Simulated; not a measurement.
# Re4Si4, PBE: a self-consistent calculation at fixed positions

Program: an electronic-structure code (development build), plane waves with its own PAW datasets. The cell is strained, with displaced atoms. It was generated, and needn't be a real material.

## Input

Lengths are in Å, energies in eV and positions fractional. Keys for the starting density, mixing and convergence are left out.

```yaml
crystal:
  lattice:
    - [4.850495, 0.129821, -0.067296]
    - [0.129821, 4.724007, -0.210642]
    - [-0.067296, -0.210642, 4.793853]
  atoms:
    - { symbol: Re, position: [0.186147, 0.128217, 0.161855] }
    - { symbol: Re, position: [0.325811, 0.929346, 0.66224] }
    - { symbol: Re, position: [0.562242, 0.416614, 0.847503] }
    - { symbol: Re, position: [0.869632, 0.672198, 0.324872] }
    - { symbol: Si, position: [0.911324, 0.800829, 0.875846] }
    - { symbol: Si, position: [0.700178, 0.117302, 0.32418] }
    - { symbol: Si, position: [0.279414, 0.657865, 0.123894] }
    - { symbol: Si, position: [0.150174, 0.355006, 0.699798] }
kpoints:
  mp_grid: { grid: [4, 4, 4], shift: [0.0, 0.0, 0.0] }
magnetization:
  spin_polarized: false
scf:
  occupations: { method: fermi_dirac, width: 0.0738 }
  lower_state_search: "off"
hamiltonian:
  pseudopotentials: { kind: paw }
  xc: pbe
basis:
  ecutwfc: 420
```

## Result

- Free energy: -46010.4843 eV per cell, -5751.3105 eV per atom (its zero depends on the PAW datasets)
- Energy extrapolated to zero smearing: -46010.4390 eV per cell
- Valence electrons: 76
- k-points at the start of the run: 36
- Spin: not polarised

Electrons near each atom are the smooth valence density's integral over a sphere (radii in Å: Re 1.40, Si 1.40). The spheres may overlap, only waves up to 11 Å⁻¹ are summed, and the values aren't ionic charges.

| Atom | Electrons |
|---|---|
| Re 1 | 14.28 |
| Re 2 | 14.15 |
| Re 3 | 14.25 |
| Re 4 | 14.20 |
| Si 5 | 4.39 |
| Si 6 | 3.94 |
| Si 7 | 5.07 |
| Si 8 | 4.76 |

Long-wave Fourier components of the smooth valence density, as the integral over the cell of the density times exp(-iG·r), in electrons:

| h k l | d, Å | Re | Im |
|---|---|---|---|
| 1 0 0 | 4.844 | -1.33 | -9.09 |
| 0 0 1 | 4.779 | 3.16 | -0.74 |
| 0 1 0 | 4.705 | 2.75 | 1.88 |
| 0 1 -1 | 3.509 | -6.67 | -7.32 |
| 1 1 0 | 3.467 | -3.62 | -10.8 |
| 1 0 -1 | 3.444 | -7.04 | 15.4 |
| 1 0 1 | 3.361 | 0.70 | -19.2 |
| 1 -1 0 | 3.290 | 9.20 | -22.5 |
| 0 1 1 | 3.215 | -1.80 | -10.8 |
| 1 1 -1 | 2.922 | 5.31 | -13.2 |
| 1 -1 1 | 2.768 | 9.14 | -7.29 |
| 1 1 1 | 2.703 | 8.26 | 13.2 |
| 1 -1 -1 | 2.655 | 7.67 | 7.71 |
| 2 0 0 | 2.422 | -4.71 | 2.38 |

This state isn't known to be the ground state.
